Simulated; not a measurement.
# O2Pd2, PBE: a self-consistent calculation at fixed positions

Program: an electronic-structure code (development build), plane waves with its own PAW datasets. The cell is a slab in vacuum. It was generated, and needn't be a real material.

## Input

Lengths are in Å, energies in eV and positions fractional. Keys for the starting density, mixing and convergence are left out.

```yaml
crystal:
  lattice:
    - [2.998676, 0.0, 0.0]
    - [-0.02749, -5.292078, 0.0]
    - [0.0, 0.0, 18.46493753]
  atoms:
    - { symbol: O, position: [0.005, 0.26716, 0.46319078] }
    - { symbol: O, position: [0.004962, 0.719577, 0.46092097] }
    - { symbol: Pd, position: [0.522892, 0.007249, 0.46033191] }
    - { symbol: Pd, position: [0.000703, 0.502447, 0.53966809] }
kpoints:
  mp_grid: { grid: [6, 4, 1], shift: [0.0, 0.0, 0.0] }
magnetization:
  spin_polarized: false
scf:
  occupations: { method: fermi_dirac }
  lower_state_search: "off"
hamiltonian:
  pseudopotentials: { kind: paw }
  xc: pbe
efield:
  axis: 3
  dipole_correction: true
basis:
  ecutwfc: 420
```

## Result

- Free energy: -15074.6234 eV per cell, -3768.6559 eV per atom (its zero depends on the PAW datasets)
- Energy extrapolated to zero smearing: -15074.6000 eV per cell
- Valence electrons: 48
- k-points at the start of the run: 14
- Spin: not polarised

Electrons near each atom are the smooth valence density's integral over a sphere (radii in Å: O 0.95, Pd 1.40). The spheres may overlap, only waves up to 11 Å⁻¹ are summed, and the values aren't ionic charges.

| Atom | Electrons |
|---|---|
| O 1 | 5.62 |
| O 2 | 5.58 |
| Pd 3 | 17.31 |
| Pd 4 | 17.55 |

Long-wave Fourier components of the smooth valence density, as the integral over the cell of the density times exp(-iG·r), in electrons:

| h k l | d, Å | Re | Im |
|---|---|---|---|
| 0 0 1 | 18.465 | -46.0 | -2.87 |
| 0 0 2 | 9.232 | 40.3 | 5.42 |
| 0 0 3 | 6.155 | -31.9 | -7.38 |
| 0 1 0 | 5.292 | -1.72 | -0.51 |
| 0 1 1 | 5.087 | 1.47 | -6.51 |
| 0 1 -1 | 5.087 | 1.81 | 7.54 |
| 0 0 4 | 4.616 | 22.1 | 8.56 |
| 0 1 2 | 4.591 | -1.11 | 12.6 |
| 0 1 -2 | 4.591 | -1.75 | -13.7 |
| 0 1 3 | 4.013 | 0.67 | -17.2 |
| 0 1 -3 | 4.013 | 1.56 | 18.2 |
| 0 0 5 | 3.693 | -12.1 | -8.92 |
| 0 1 4 | 3.479 | -0.21 | 19.8 |
| 0 1 -4 | 3.479 | -1.29 | -20.7 |

This state isn't known to be the ground state.
